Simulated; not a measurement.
# La2Fe2As2O6BrYBi2, PBE +U: a self-consistent calculation at fixed positions

Program: an electronic-structure code (development build), plane waves with its own PAW datasets. The cell is a stack of two films. It was generated, and needn't be a real material.

## Input

Lengths are in Å, energies in eV and positions fractional. Keys for the starting density, mixing and convergence are left out.

```yaml
crystal:
  lattice:
    - [9.149856, 0.066583, 0.08043]
    - [0.029423, 3.966871, -0.018816]
    - [0.07798, -0.041282, 8.784116]
  atoms:
    - { symbol: La, position: [0.66807, 0.487835, 0.337937] }
    - { symbol: La, position: [0.40037, 0.948583, 0.113098] }
    - { symbol: Fe, position: [0.027604, 0.981274, 0.34663], spin: 4.0 }
    - { symbol: Fe, position: [0.039423, 0.473099, 0.118039], spin: -4.0 }
    - { symbol: As, position: [0.174193, 0.488757, 0.356163] }
    - { symbol: As, position: [0.868606, 0.960224, 0.12289] }
    - { symbol: O, position: [0.51174, 0.95634, 0.355582] }
    - { symbol: O, position: [0.531948, 0.473096, 0.116636] }
    - { symbol: Br, position: [0.954958, 0.19318, 0.626689] }
    - { symbol: "Y", position: [0.462961, 0.219781, 0.621708] }
    - { symbol: O, position: [0.31001, 0.723067, 0.636737] }
    - { symbol: O, position: [0.313317, 0.183904, 0.846532] }
    - { symbol: O, position: [0.616462, 0.687367, 0.636682] }
    - { symbol: O, position: [0.615797, 0.178213, 0.860124] }
    - { symbol: Bi, position: [0.194508, 0.705749, 0.838459] }
    - { symbol: Bi, position: [0.762666, 0.714903, 0.875314] }
kpoints:
  mp_grid: { grid: [2, 5, 2], shift: [0.5, 0.0, 0.0] }
magnetization:
  spin_polarized: true
scf:
  occupations: { method: fermi_dirac }
hamiltonian:
  pseudopotentials: { kind: paw }
  xc: pbe
  hubbard:
    projectors: all-electron-ortho-atomic
    sites: [{ species: Fe, l: d, u: 4.01, j: 0.73 }]
basis:
  ecutwfc: 420
```

## Result

- Free energy: -66007.2630 eV per cell, -4125.4539 eV per atom (its zero depends on the PAW datasets)
- Energy extrapolated to zero smearing: -66007.2168 eV per cell
- Valence electrons: 168
- k-points at the start of the run: 10
- Spin: collinear
- Total spin moment of the cell: about 0.1 μB

Electrons near each atom are the smooth valence density's integral over a sphere (radii in Å: La 1.40, Fe 1.40, As 1.40, O 0.95, Br 1.40, Y 1.40, Bi 1.40). The spheres may overlap, only waves up to 11 Å⁻¹ are summed, and the values aren't ionic charges. The spin moments are the program's own, from other spheres that don't overlap.

| Atom | Electrons | Spin moment, μB |
|---|---|---|
| La 1 | 8.24 | 0.00 |
| La 2 | 8.28 | 0.01 |
| Fe 3 | 15.43 | 2.97 |
| Fe 4 | 15.39 | -2.76 |
| As 5 | 14.12 | -0.08 |
| As 6 | 14.30 | 0.02 |
| O 7 | 5.63 | -0.01 |
| O 8 | 5.67 | 0.00 |
| Br 9 | 6.04 | 0.01 |
| Y 10 | 8.75 | 0.00 |
| O 11 | 5.63 | -0.01 |
| O 12 | 5.63 | 0.00 |
| O 13 | 5.55 | -0.02 |
| O 14 | 5.51 | 0.00 |
| Bi 15 | 12.85 | 0.00 |
| Bi 16 | 12.63 | 0.00 |

Long-wave Fourier components of the smooth valence density, as its integral over the cell times exp(-iG·r), in electrons:

| h k l | d, Å | Re | Im |
|---|---|---|---|
| 1 0 0 | 9.148 | 11.1 | -6.93 |
| 0 0 1 | 8.783 | 11.7 | -16.0 |
| 1 0 1 | 6.393 | 7.80 | -14.3 |
| 1 0 -1 | 6.280 | 5.91 | 34.0 |
| 2 0 0 | 4.574 | 10.8 | -13.7 |
| 0 0 2 | 4.391 | -17.8 | 5.59 |
| 2 0 1 | 4.087 | -16.4 | -17.2 |
| 2 0 -1 | 4.028 | -2.13 | 41.5 |
| 1 0 2 | 3.987 | 5.65 | 11.0 |
| 0 1 0 | 3.966 | -1.35 | 12.6 |
| 1 0 -2 | 3.932 | -11.0 | 0.42 |
| 1 1 0 | 3.659 | -2.98 | 15.8 |
| 0 1 -1 | 3.628 | 2.98 | 6.88 |
| 1 -1 0 | 3.620 | 1.85 | 4.74 |

This state isn't known to be the ground state.
